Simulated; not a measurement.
# CuCd2P2O8, PBE: a self-consistent calculation at fixed positions

Program: an electronic-structure code (development build), plane waves with its own PAW datasets. The cell is a slab in vacuum. It was generated, and needn't be a real material.

## Input

Lengths are in Å, energies in eV and positions fractional. Keys for the starting density, mixing and convergence are left out.

```yaml
crystal:
  lattice:
    - [4.868591, 0.0, 0.0]
    - [2.061191, 5.310026, 0.0]
    - [0.0, 0.0, 22.85427271]
  atoms:
    - { symbol: Cu, position: [0.95394, 0.258237, 0.56637198] }
    - { symbol: Cd, position: [0.296424, 0.293781, 0.3719217] }
    - { symbol: Cd, position: [0.67055, 0.880498, 0.47850086] }
    - { symbol: P, position: [0.335574, 0.49698, 0.50895227] }
    - { symbol: P, position: [0.562679, 0.015407, 0.6280783] }
    - { symbol: O, position: [0.797134, 0.418508, 0.38116149] }
    - { symbol: O, position: [0.185807, 0.727006, 0.47844922] }
    - { symbol: O, position: [0.263983, 0.01472, 0.61826894] }
    - { symbol: O, position: [0.675678, 0.506616, 0.52291054] }
    - { symbol: O, position: [0.17632, 0.485935, 0.56580633] }
    - { symbol: O, position: [0.724908, 0.028245, 0.56922529] }
    - { symbol: O, position: [0.359482, 0.264344, 0.47238116] }
    - { symbol: O, position: [0.61877, 0.892153, 0.37962727] }
kpoints:
  mp_grid: { grid: [4, 4, 1], shift: [0.5, 0.5, 0.0] }
magnetization:
  spin_polarized: false
scf:
  occupations: { method: gaussian, width: 0.0926 }
  lower_state_search: "off"
hamiltonian:
  pseudopotentials: { kind: paw }
  xc: pbe
efield:
  axis: 3
  dipole_correction: true
basis:
  ecutwfc: 420
```

## Result

- Free energy: -29176.7124 eV per cell, -2244.3625 eV per atom (its zero depends on the PAW datasets)
- Energy extrapolated to zero smearing: -29176.6785 eV per cell
- Valence electrons: 117
- k-points at the start of the run: 8
- Spin: not polarised

Electrons near each atom are the smooth valence density's integral over a sphere (radii in Å: Cu 1.40, Cd 1.40, P 1.39, O 0.95). The spheres may overlap, only waves up to 11 Å⁻¹ are summed, and the values aren't ionic charges.

| Atom | Electrons |
|---|---|
| Cu 1 | 18.88 |
| Cd 2 | 18.46 |
| Cd 3 | 18.62 |
| P 4 | 9.79 |
| P 5 | 6.93 |
| O 6 | 5.26 |
| O 7 | 5.97 |
| O 8 | 5.87 |
| O 9 | 5.74 |
| O 10 | 5.87 |
| O 11 | 5.82 |
| O 12 | 5.89 |
| O 13 | 5.32 |

Long-wave Fourier components of the smooth valence density, as the integral over the cell of the density times exp(-iG·r), in electrons:

| h k l | d, Å | Re | Im |
|---|---|---|---|
| 0 0 1 | 22.854 | -101 | -5.71 |
| 0 0 2 | 11.427 | 60.7 | 4.65 |
| 0 0 3 | 7.618 | -17.9 | 4.69 |
| 0 0 4 | 5.714 | -8.46 | -17.1 |
| 0 1 0 | 5.310 | 5.21 | -23.0 |
| 0 1 1 | 5.172 | -6.02 | 23.4 |
| 0 1 -1 | 5.172 | -2.32 | 9.50 |
| 0 1 2 | 4.816 | 0.24 | -8.49 |
| 0 1 -2 | 4.816 | 3.35 | 7.71 |
| 0 0 5 | 4.571 | 11.9 | 23.7 |
| 1 0 0 | 4.539 | -5.77 | 1.74 |
| 1 0 1 | 4.452 | -0.57 | 6.08 |
| 1 0 -1 | 4.452 | 8.57 | -15.3 |
| 0 1 3 | 4.356 | 11.6 | -14.7 |

This state isn't known to be the ground state.
